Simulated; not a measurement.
# AlGe4Y3, PBE: a self-consistent calculation at fixed positions

Program: an electronic-structure code (development build), plane waves with its own PAW datasets. The system is an isolated atom, molecule or cluster in a periodic box.

## Input

Lengths are in Å, energies in eV and positions fractional. Keys for the starting density, mixing and convergence are left out.

```yaml
crystal:
  lattice:
    - [17.211496, 0.0, 0.0]
    - [0.0, 16.41356, 0.0]
    - [0.0, 0.0, 15.366359]
  atoms:
    - { symbol: Al, position: [0.577295421, 0.471642445, 0.464539072] }
    - { symbol: Ge, position: [0.465787601, 0.492887202, 0.361710963] }
    - { symbol: "Y", position: [0.535623936, 0.661366548, 0.381148354] }
    - { symbol: Ge, position: [0.677065817, 0.589567588, 0.464373931] }
    - { symbol: "Y", position: [0.603791332, 0.602193632, 0.638289037] }
    - { symbol: Ge, position: [0.535657157, 0.438020357, 0.619738912] }
    - { symbol: "Y", position: [0.392283357, 0.50815911, 0.535932447] }
    - { symbol: Ge, position: [0.322934183, 0.338633452, 0.518470279] }
kpoints:
  mp_grid: { grid: [1, 1, 1], shift: [0.0, 0.0, 0.0] }
magnetization:
  spin_polarized: false
scf:
  occupations: { method: fermi_dirac }
  lower_state_search: "off"
hamiltonian:
  pseudopotentials: { kind: paw }
  xc: pbe
basis:
  ecutwfc: 420
```

## Result

- Free energy: -29253.2481 eV per cell, -3656.6560 eV per atom (its zero depends on the PAW datasets)
- Energy extrapolated to zero smearing: -29253.0386 eV per cell
- Valence electrons: 92
- k-points at the start of the run: 1
- Spin: not polarised

Electrons near each atom are the smooth valence density's integral over a sphere (radii in Å: Al 1.40, Ge 1.40, Y 1.40). The spheres may overlap, only waves up to 11 Å⁻¹ are summed, and the values aren't ionic charges.

| Atom | Electrons |
|---|---|
| Al 1 | 1.99 |
| Ge 2 | 12.73 |
| Y 3 | 8.72 |
| Ge 4 | 12.72 |
| Y 5 | 8.73 |
| Ge 6 | 12.72 |
| Y 7 | 8.77 |
| Ge 8 | 12.40 |

Long-wave Fourier components of the smooth valence density, as its integral over the cell times exp(-iG·r), in electrons:

| h k l | d, Å | Re | Im |
|---|---|---|---|
| 1 0 0 | 17.212 | -68.8 | 3.69 |
| 0 1 0 | 16.414 | -73.2 | 4.74 |
| 0 0 1 | 15.366 | -73.8 | -0.09 |
| 1 1 0 | 11.878 | 35.2 | -10.4 |
| 1 -1 0 | 11.878 | 77.2 | 0.56 |
| 1 0 1 | 11.463 | 51.2 | -0.02 |
| 1 0 -1 | 11.463 | 54.4 | -2.01 |
| 0 1 1 | 11.218 | 65.2 | -2.30 |
| 0 1 -1 | 11.218 | 51.0 | -1.22 |
| 1 1 1 | 9.398 | -27.6 | 5.89 |
| 1 1 -1 | 9.398 | -20.2 | 6.35 |
| 1 -1 1 | 9.398 | -53.5 | 0.20 |
| 1 -1 -1 | 9.398 | -70.1 | -0.27 |
| 2 0 0 | 8.606 | 22.8 | -6.21 |

This state isn't known to be the ground state.
